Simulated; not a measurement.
# Cd2Hf4, r2SCAN: a self-consistent calculation at fixed positions

Program: an electronic-structure code (development build), plane waves with its own PAW datasets. The cell is a known structure type with other elements put in, at an estimated volume. It was generated, and needn't be a real material.

## Input

Lengths are in Å, energies in eV and positions fractional. Keys for the starting density, mixing and convergence are left out.

```yaml
crystal:
  lattice:
    - [0.0, 3.851236, 3.851236]
    - [3.851236, 0.0, 3.851236]
    - [3.851236, 3.851236, 0.0]
  atoms:
    - { symbol: Cd, position: [0.0, 0.0, 0.0] }
    - { symbol: Cd, position: [0.25, 0.25, 0.25] }
    - { symbol: Hf, position: [0.625, 0.625, 0.625] }
    - { symbol: Hf, position: [0.125, 0.625, 0.625] }
    - { symbol: Hf, position: [0.625, 0.625, 0.125] }
    - { symbol: Hf, position: [0.625, 0.125, 0.625] }
kpoints:
  mp_grid: { grid: [4, 4, 4], shift: [0.0, 0.0, 0.0] }
magnetization:
  spin_polarized: false
scf:
  occupations: { method: fermi_dirac }
  lower_state_search: "off"
hamiltonian:
  pseudopotentials: { kind: paw }
  xc: r2scan
basis:
  ecutwfc: 500
```

## Result

- Free energy: -79465.0449 eV per cell, -13244.1742 eV per atom (its zero depends on the PAW datasets)
- Energy extrapolated to zero smearing: -79464.9635 eV per cell
- Valence electrons: 144
- k-points at the start of the run: 8
- Spin: not polarised

Electrons near each atom are the smooth valence density's integral over a sphere (radii in Å: Cd 1.40, Hf 1.40). The spheres may overlap, only waves up to 11 Å⁻¹ are summed, and the values aren't ionic charges.

| Atom | Electrons |
|---|---|
| Cd 1 | 18.87 |
| Cd 2 | 18.87 |
| Hf 3 | 24.54 |
| Hf 4 | 24.54 |
| Hf 5 | 24.54 |
| Hf 6 | 24.54 |

Long-wave Fourier components of the smooth valence density, as its integral over the cell times exp(-iG·r), in electrons:

| h k l | d, Å | Re | Im |
|---|---|---|---|
| 0 0 1 | 4.447 | -13.7 | 13.7 |
| 0 1 0 | 4.447 | -13.7 | 13.7 |
| 1 0 0 | 4.447 | -13.7 | 13.7 |
| 1 1 1 | 4.447 | -13.7 | -13.7 |
| 0 1 -1 | 2.723 | 25.3 | 0.00 |
| 1 0 -1 | 2.723 | 25.3 | 0.00 |
| 1 1 2 | 2.723 | 25.3 | 0.00 |
| 1 2 1 | 2.723 | 25.3 | 0.00 |
| 1 -1 0 | 2.723 | 25.3 | 0.00 |
| 2 1 1 | 2.723 | 25.3 | 0.00 |
| 0 1 2 | 2.322 | 30.9 | 30.9 |
| 0 2 1 | 2.322 | 30.9 | 30.9 |
| 1 0 2 | 2.322 | 30.9 | 30.9 |
| 1 2 2 | 2.322 | 30.9 | -30.9 |

This state isn't known to be the ground state.
